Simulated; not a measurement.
# Ca2Mg4Bi4, a composed functional: a self-consistent calculation at fixed positions

Program: an electronic-structure code (development build), plane waves with its own PAW datasets. The cell is a known structure type with other elements put in, at an estimated volume, with no exact symmetry. It was generated, and needn't be a real material.

## Input

Lengths are in Å, energies in eV and positions fractional. Keys for the starting density, mixing and convergence are left out.

```yaml
crystal:
  lattice:
    - [7.34277884, 4.16134477, 0.03970418]
    - [-2.45754273, 4.17857721, -0.01141831]
    - [4.94156392, -0.00606804, 7.88018937]
  atoms:
    - { symbol: Ca, position: [0.992766, 0.994412, 0.003155] }
    - { symbol: Ca, position: [0.493664, 0.498888, 0.008071] }
    - { symbol: Mg, position: [0.349357, 0.323028, 0.637313] }
    - { symbol: Mg, position: [0.849037, 0.809077, 0.638574] }
    - { symbol: Mg, position: [0.159269, 0.177225, 0.36493] }
    - { symbol: Mg, position: [0.639253, 0.693678, 0.383669] }
    - { symbol: Bi, position: [0.041635, 0.605833, 0.247491] }
    - { symbol: Bi, position: [0.54705, 0.116917, 0.243549] }
    - { symbol: Bi, position: [0.4469, 0.833819, 0.763682] }
    - { symbol: Bi, position: [0.949711, 0.368413, 0.76325] }
kpoints:
  mp_grid: { grid: [3, 4, 3], shift: [0.5, 0.5, 0.0] }
magnetization:
  spin_polarized: false
scf:
  occupations: { method: fermi_dirac, width: 0.0589 }
  lower_state_search: "off"
hamiltonian:
  pseudopotentials: { kind: paw }
  xc: { exchange: b88, correlation: pbe }
basis:
  ecutwfc: 420
```

## Result

- Free energy: -61117.4165 eV per cell, -6111.7416 eV per atom (its zero depends on the PAW datasets)
- Energy extrapolated to zero smearing: -61117.4165 eV per cell
- Valence electrons: 120
- k-points at the start of the run: 18
- Spin: not polarised

Electrons near each atom are the smooth valence density's integral over a sphere (radii in Å: Ca 1.40, Mg 1.40, Bi 1.40). The spheres may overlap, only waves up to 11 Å⁻¹ are summed, and the values aren't ionic charges.

| Atom | Electrons |
|---|---|
| Ca 1 | 8.32 |
| Ca 2 | 8.32 |
| Mg 3 | 8.83 |
| Mg 4 | 8.79 |
| Mg 5 | 8.79 |
| Mg 6 | 8.79 |
| Bi 7 | 13.00 |
| Bi 8 | 13.01 |
| Bi 9 | 13.03 |
| Bi 10 | 13.00 |

Long-wave Fourier components of the smooth valence density, as its integral over the cell times exp(-iG·r), in electrons:

| h k l | d, Å | Re | Im |
|---|---|---|---|
| 0 0 1 | 7.854 | -4.29 | 0.28 |
| 1 0 1 | 7.463 | 0.32 | 0.46 |
| 1 0 0 | 7.405 | -0.72 | -0.41 |
| 0 1 -1 | 4.638 | 2.93 | 1.70 |
| 0 1 0 | 4.626 | -2.38 | 1.70 |
| 1 0 2 | 4.468 | -0.58 | 1.45 |
| 1 0 -1 | 4.431 | 1.25 | -0.36 |
| 1 -1 1 | 4.232 | -25.0 | 3.22 |
| 2 0 1 | 4.219 | -24.0 | 0.72 |
| 1 1 0 | 4.174 | -20.6 | -1.65 |
| 0 0 2 | 3.927 | -29.6 | 1.43 |
| 1 -1 2 | 3.740 | 35.0 | -4.71 |
| 2 0 2 | 3.732 | 8.40 | -1.46 |
| 1 -1 0 | 3.712 | 9.21 | 3.71 |

This state isn't known to be the ground state.
